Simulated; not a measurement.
# P10Sr3, PBE: a self-consistent calculation at fixed positions

Program: an electronic-structure code (development build), plane waves with its own PAW datasets. The cell is a known structure type with other elements put in, then strained and with its atoms displaced. It was generated, and needn't be a real material.

## Input

Lengths are in Å, energies in eV and positions fractional. Keys for the starting density, mixing and convergence are left out.

```yaml
crystal:
  lattice:
    - [2.331956, -5.469892, 0.077958]
    - [2.370197, -2.217016, -5.217163]
    - [8.368367, -0.071165, -0.106842]
  atoms:
    - { symbol: P, position: [0.61487, 0.580508, 0.230264] }
    - { symbol: P, position: [0.406146, 0.425256, 0.752196] }
    - { symbol: Sr, position: [0.016606, 0.005159, 0.995533] }
    - { symbol: P, position: [0.737267, 0.247931, 0.308367] }
    - { symbol: P, position: [0.705497, 0.717598, 0.312142] }
    - { symbol: P, position: [0.235293, 0.706877, 0.32743] }
    - { symbol: P, position: [0.28068, 0.748602, 0.678543] }
    - { symbol: P, position: [0.740409, 0.315461, 0.674503] }
    - { symbol: P, position: [0.274596, 0.275282, 0.695848] }
    - { symbol: P, position: [0.654249, 0.667875, 0.008089] }
    - { symbol: P, position: [0.341781, 0.337566, 0.006782] }
    - { symbol: Sr, position: [0.782597, 0.817357, 0.62038] }
    - { symbol: Sr, position: [0.20095, 0.207992, 0.391136] }
kpoints:
  mp_grid: { grid: [4, 4, 3], shift: [0.0, 0.5, 0.5] }
magnetization:
  spin_polarized: false
scf:
  occupations: { method: fermi_dirac }
  lower_state_search: "off"
hamiltonian:
  pseudopotentials: { kind: paw }
  xc: pbe
basis:
  ecutwfc: 420
```

## Result

- Free energy: -18170.3441 eV per cell, -1397.7188 eV per atom (its zero depends on the PAW datasets)
- Energy extrapolated to zero smearing: -18170.1989 eV per cell
- Valence electrons: 80
- k-points at the start of the run: 24
- Spin: not polarised

Electrons near each atom are the smooth valence density's integral over a sphere (radii in Å: P 1.39, Sr 1.40). The spheres may overlap, only waves up to 11 Å⁻¹ are summed, and the values aren't ionic charges.

| Atom | Electrons |
|---|---|
| P 1 | 7.84 |
| P 2 | 7.72 |
| Sr 3 | 8.13 |
| P 4 | 5.22 |
| P 5 | 5.38 |
| P 6 | 4.84 |
| P 7 | 5.32 |
| P 8 | 5.28 |
| P 9 | 5.27 |
| P 10 | 5.21 |
| P 11 | 4.75 |
| Sr 12 | 8.21 |
| Sr 13 | 8.22 |

Long-wave Fourier components of the smooth valence density, as its integral over the cell times exp(-iG·r), in electrons:

| h k l | d, Å | Re | Im |
|---|---|---|---|
| 0 0 1 | 7.406 | -5.57 | 0.31 |
| 0 1 0 | 5.229 | -1.39 | -0.34 |
| 1 1 1 | 5.107 | -1.54 | -0.74 |
| 1 0 0 | 5.061 | -0.99 | -0.27 |
| 0 1 1 | 4.919 | 1.31 | 0.92 |
| 1 0 1 | 4.803 | 2.63 | -0.89 |
| 1 1 0 | 4.587 | 1.93 | -1.64 |
| 1 1 2 | 3.904 | 2.40 | -0.85 |
| 0 1 -1 | 3.827 | 1.34 | -0.49 |
| 1 0 -1 | 3.747 | 0.16 | 0.43 |
| 0 0 2 | 3.703 | -3.32 | -0.99 |
| 0 1 2 | 3.481 | 16.4 | -0.11 |
| 1 0 2 | 3.448 | 16.3 | 0.09 |
| 1 1 -1 | 3.276 | 15.0 | -1.01 |

This state isn't known to be the ground state.
